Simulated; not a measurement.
# Pd2Cs2I6, PBE: a self-consistent calculation at fixed positions

Program: an electronic-structure code (development build), plane waves with its own PAW datasets. The cell is a known structure type with other elements put in, then strained and with its atoms displaced. It was generated, and needn't be a real material.

## Input

Lengths are in Å, energies in eV and positions fractional. Keys for the starting density, mixing and convergence are left out.

```yaml
crystal:
  lattice:
    - [3.315947, 3.958175, 5.920096]
    - [3.380137, -3.972397, 5.892983]
    - [8.607949, -0.070607, 0.031925]
  atoms:
    - { symbol: Pd, position: [0.000839, 0.012013, 0.00322] }
    - { symbol: Pd, position: [0.511651, 0.464495, 0.507425] }
    - { symbol: Cs, position: [0.749234, 0.713304, 0.765479] }
    - { symbol: Cs, position: [0.272939, 0.261079, 0.24237] }
    - { symbol: I, position: [0.286181, 0.794972, 0.192737] }
    - { symbol: I, position: [0.191665, 0.740707, 0.833919] }
    - { symbol: I, position: [0.759835, 0.20069, 0.80966] }
    - { symbol: I, position: [0.791911, 0.263757, 0.192269] }
    - { symbol: I, position: [0.749886, 0.703305, 0.342949] }
    - { symbol: I, position: [0.279045, 0.270728, 0.655865] }
kpoints:
  mp_grid: { grid: [3, 3, 3], shift: [0.5, 0.5, 0.0] }
magnetization:
  spin_polarized: false
scf:
  occupations: { method: cold, width: 0.0371 }
  lower_state_search: "off"
hamiltonian:
  pseudopotentials: { kind: paw }
  xc: pbe
basis:
  ecutwfc: 420
```

## Result

- Free energy: -70370.9002 eV per cell, -7037.0900 eV per atom (its zero depends on the PAW datasets)
- Energy extrapolated to zero smearing: -70370.9004 eV per cell
- Valence electrons: 156
- k-points at the start of the run: 14
- Spin: not polarised

Electrons near each atom are the smooth valence density's integral over a sphere (radii in Å: Pd 1.40, Cs 1.40, I 1.40). The spheres may overlap, only waves up to 11 Å⁻¹ are summed, and the values aren't ionic charges.

| Atom | Electrons |
|---|---|
| Pd 1 | 17.34 |
| Pd 2 | 17.04 |
| Cs 3 | 6.69 |
| Cs 4 | 6.69 |
| I 5 | 15.06 |
| I 6 | 15.11 |
| I 7 | 15.12 |
| I 8 | 15.10 |
| I 9 | 15.07 |
| I 10 | 15.12 |

Long-wave Fourier components of the smooth valence density, as its integral over the cell times exp(-iG·r), in electrons:

| h k l | d, Å | Re | Im |
|---|---|---|---|
| 0 0 1 | 7.472 | 8.27 | -0.86 |
| 1 0 0 | 6.601 | 3.11 | 2.28 |
| 0 1 0 | 6.559 | -1.43 | -5.28 |
| 1 1 1 | 6.434 | 11.8 | -3.37 |
| 1 1 0 | 5.894 | 44.9 | -1.33 |
| 0 1 1 | 5.843 | 47.6 | 5.65 |
| 1 0 1 | 5.756 | 45.4 | 0.02 |
| 1 0 -1 | 4.405 | 23.4 | -4.44 |
| 0 1 -1 | 4.343 | 22.1 | 3.77 |
| 1 1 2 | 4.251 | 8.64 | 5.02 |
| 1 -1 0 | 3.965 | 12.3 | -6.43 |
| 1 2 1 | 3.934 | 9.30 | -0.74 |
| 2 1 1 | 3.925 | 12.3 | 7.58 |
| 1 1 -1 | 3.800 | 50.3 | -3.69 |

This state isn't known to be the ground state.
